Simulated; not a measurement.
# Bi2F6NaMo, PBEsol: a self-consistent calculation at fixed positions

Program: an electronic-structure code (development build), plane waves with its own PAW datasets. The cell is a known structure type with other elements put in, then strained and with its atoms displaced. It was generated, and needn't be a real material.

## Input

Lengths are in Å, energies in eV and positions fractional. Keys for the starting density, mixing and convergence are left out.

```yaml
crystal:
  lattice:
    - [0.029309, 4.407249, 4.407221]
    - [4.403361, 0.023716, 4.412813]
    - [4.37071, 4.38019, 0.056368]
  atoms:
    - { symbol: Bi, position: [0.285503, 0.255759, 0.257824] }
    - { symbol: Bi, position: [0.730911, 0.745565, 0.71895] }
    - { symbol: F, position: [0.750589, 0.247371, 0.221349] }
    - { symbol: F, position: [0.245812, 0.767085, 0.258099] }
    - { symbol: F, position: [0.215962, 0.778808, 0.768291] }
    - { symbol: F, position: [0.745645, 0.265389, 0.766051] }
    - { symbol: F, position: [0.242633, 0.228145, 0.756439] }
    - { symbol: F, position: [0.789919, 0.768099, 0.219785] }
    - { symbol: Na, position: [0.50857, 0.512888, 0.505667] }
    - { symbol: Mo, position: [0.032951, 0.985609, 0.952018] }
kpoints:
  mp_grid: { grid: [4, 4, 4], shift: [0.0, 0.0, 0.0] }
magnetization:
  spin_polarized: false
scf:
  occupations: { method: fermi_dirac }
  lower_state_search: "off"
hamiltonian:
  pseudopotentials: { kind: paw }
  xc: pbesol
basis:
  ecutwfc: 420
```

## Result

- Free energy: -35657.2776 eV per cell, -3565.7278 eV per atom (its zero depends on the PAW datasets)
- Energy extrapolated to zero smearing: -35657.0974 eV per cell
- Valence electrons: 95
- k-points at the start of the run: 36
- Spin: not polarised

Electrons near each atom are the smooth valence density's integral over a sphere (radii in Å: Bi 1.40, F 0.96, Na 1.40, Mo 1.40). The spheres may overlap, only waves up to 11 Å⁻¹ are summed, and the values aren't ionic charges.

| Atom | Electrons |
|---|---|
| Bi 1 | 12.55 |
| Bi 2 | 12.56 |
| F 3 | 6.62 |
| F 4 | 6.61 |
| F 5 | 6.84 |
| F 6 | 6.65 |
| F 7 | 6.68 |
| F 8 | 6.67 |
| Na 9 | 8.42 |
| Mo 10 | 13.20 |

Long-wave Fourier components of the smooth valence density, as its integral over the cell times exp(-iG·r), in electrons:

| h k l | d, Å | Re | Im |
|---|---|---|---|
| 1 1 1 | 5.098 | 14.4 | 3.37 |
| 0 1 0 | 5.061 | 5.22 | 1.50 |
| 1 0 0 | 5.053 | 2.12 | -1.62 |
| 0 0 1 | 5.011 | 3.38 | 3.32 |
| 1 0 1 | 4.382 | 9.48 | 1.84 |
| 1 1 0 | 4.381 | 9.61 | -0.63 |
| 0 1 1 | 4.372 | 8.56 | 1.03 |
| 1 2 1 | 3.117 | 18.8 | -1.75 |
| 2 1 1 | 3.116 | 18.0 | 2.16 |
| 1 -1 0 | 3.096 | 19.5 | -7.56 |
| 1 1 2 | 3.094 | 17.6 | 5.82 |
| 0 1 -1 | 3.080 | 19.3 | -3.48 |
| 1 0 -1 | 3.073 | 19.3 | -3.68 |
| 2 2 1 | 2.660 | -9.12 | 2.99 |

This state isn't known to be the ground state.
